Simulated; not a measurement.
# Ge2Pt2La, PBE: a self-consistent calculation at fixed positions

Program: an electronic-structure code (development build), plane waves with its own PAW datasets. The cell is a known structure type with other elements put in, then strained and with its atoms displaced. It was generated, and needn't be a real material.

## Input

Lengths are in Å, energies in eV and positions fractional. Keys for the starting density, mixing and convergence are left out.

```yaml
crystal:
  lattice:
    - [-0.103049, 4.419573, 0.021719]
    - [4.439647, -0.103049, 0.033343]
    - [2.130079, 2.133366, -5.154794]
  atoms:
    - { symbol: Ge, position: [0.380393, 0.371665, 0.259267] }
    - { symbol: Ge, position: [0.620035, 0.607245, 0.769269] }
    - { symbol: Pt, position: [0.710962, 0.282508, 0.483136] }
    - { symbol: Pt, position: [0.278087, 0.761026, 0.505134] }
    - { symbol: La, position: [0.958269, 0.989009, 0.012981] }
kpoints:
  mp_grid: { grid: [5, 5, 4], shift: [0.5, 0.5, 0.5] }
magnetization:
  spin_polarized: false
scf:
  occupations: { method: fermi_dirac }
  lower_state_search: "off"
hamiltonian:
  pseudopotentials: { kind: paw }
  xc: pbe
basis:
  ecutwfc: 420
```

## Result

- Free energy: -39889.9173 eV per cell, -7977.9835 eV per atom (its zero depends on the PAW datasets)
- Energy extrapolated to zero smearing: -39889.8734 eV per cell
- Valence electrons: 75
- k-points at the start of the run: 50
- Spin: not polarised

Electrons near each atom are the smooth valence density's integral over a sphere (radii in Å: Ge 1.40, Pt 1.40, La 1.40). The spheres may overlap, only waves up to 11 Å⁻¹ are summed, and the values aren't ionic charges.

| Atom | Electrons |
|---|---|
| Ge 1 | 13.39 |
| Ge 2 | 13.12 |
| Pt 3 | 17.10 |
| Pt 4 | 17.06 |
| La 5 | 8.17 |

Long-wave Fourier components of the smooth valence density, as its integral over the cell times exp(-iG·r), in electrons:

| h k l | d, Å | Re | Im |
|---|---|---|---|
| 0 0 1 | 5.182 | -21.8 | -1.80 |
| 0 1 0 | 4.101 | -12.3 | -0.40 |
| 1 0 0 | 4.077 | -16.2 | 1.43 |
| 0 1 1 | 4.056 | -9.61 | 0.29 |
| 1 0 1 | 4.048 | -2.30 | 3.05 |
| 1 -1 0 | 3.205 | 2.48 | -4.31 |
| 1 1 1 | 3.059 | 1.79 | 1.94 |
| 0 1 -1 | 2.746 | 17.7 | 1.87 |
| 1 0 -1 | 2.734 | 17.9 | 2.18 |
| 1 -1 1 | 2.730 | 22.3 | 4.12 |
| 1 -1 -1 | 2.721 | 22.5 | 3.50 |
| 1 0 2 | 2.707 | 8.75 | -2.65 |
| 0 1 2 | 2.705 | 17.1 | -1.82 |
| 1 1 0 | 2.655 | 23.1 | -0.84 |

This state isn't known to be the ground state.
